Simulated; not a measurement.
# Ge2N2Br2, a composed functional: a self-consistent calculation at fixed positions

Program: an electronic-structure code (development build), plane waves with its own PAW datasets. The cell is a known structure type with other elements put in, at an estimated volume, with no exact symmetry. It was generated, and needn't be a real material.

## Input

Lengths are in Å, energies in eV and positions fractional. Keys for the starting density, mixing and convergence are left out.

```yaml
crystal:
  lattice:
    - [4.0676099, 0.24560048, -0.01345189]
    - [0.21367725, 3.4293741, 0.05889139]
    - [-0.02843695, 0.14309197, 8.56750462]
  atoms:
    - { symbol: Ge, position: [0.027984, 0.421895, 0.114785] }
    - { symbol: Ge, position: [0.466828, 0.061677, 0.9164] }
    - { symbol: "N", position: [0.023177, 0.02624, 0.940551] }
    - { symbol: "N", position: [0.479769, 0.497757, 0.015552] }
    - { symbol: Br, position: [0.086257, 0.064564, 0.328521] }
    - { symbol: Br, position: [0.496545, 0.495054, 0.688509] }
kpoints:
  mp_grid: { grid: [5, 5, 2], shift: [0.0, 0.5, 0.5] }
magnetization:
  spin_polarized: false
scf:
  occupations: { method: fermi_dirac, width: 0.1366 }
  lower_state_search: "off"
hamiltonian:
  pseudopotentials: { kind: paw }
  xc: { exchange: r2scan, correlation: pbesol }
basis:
  ecutwfc: 500
```

## Result

- Free energy: -14984.0625 eV per cell, -2497.3437 eV per atom (its zero depends on the PAW datasets)
- Energy extrapolated to zero smearing: -14984.0435 eV per cell
- Valence electrons: 52
- k-points at the start of the run: 25
- Spin: not polarised

Electrons near each atom are the smooth valence density's integral over a sphere (radii in Å: Ge 1.40, N 1.02, Br 1.40). The spheres may overlap, only waves up to 11 Å⁻¹ are summed, and the values aren't ionic charges.

| Atom | Electrons |
|---|---|
| Ge 1 | 13.16 |
| Ge 2 | 13.85 |
| N 3 | 4.88 |
| N 4 | 5.00 |
| Br 5 | 6.23 |
| Br 6 | 6.14 |

Long-wave Fourier components of the smooth valence density, as its integral over the cell times exp(-iG·r), in electrons:

| h k l | d, Å | Re | Im |
|---|---|---|---|
| 0 0 1 | 8.563 | 25.1 | -0.38 |
| 0 0 2 | 4.282 | 8.42 | 1.15 |
| 1 0 0 | 4.044 | -0.49 | -7.57 |
| 1 0 -1 | 3.671 | 0.25 | 13.2 |
| 1 0 1 | 3.643 | -2.99 | -19.8 |
| 0 1 0 | 3.409 | -0.03 | -10.9 |
| 0 1 1 | 3.205 | -1.11 | -0.28 |
| 0 1 -1 | 3.130 | 2.88 | -13.0 |
| 1 0 -2 | 2.955 | -4.97 | 9.32 |
| 1 0 2 | 2.926 | -2.15 | -11.6 |
| 0 0 3 | 2.854 | 4.42 | 2.77 |
| 1 1 0 | 2.780 | -7.40 | -3.60 |
| 0 1 2 | 2.713 | 2.57 | 19.1 |
| 1 1 1 | 2.660 | -13.4 | 2.50 |

This state isn't known to be the ground state.
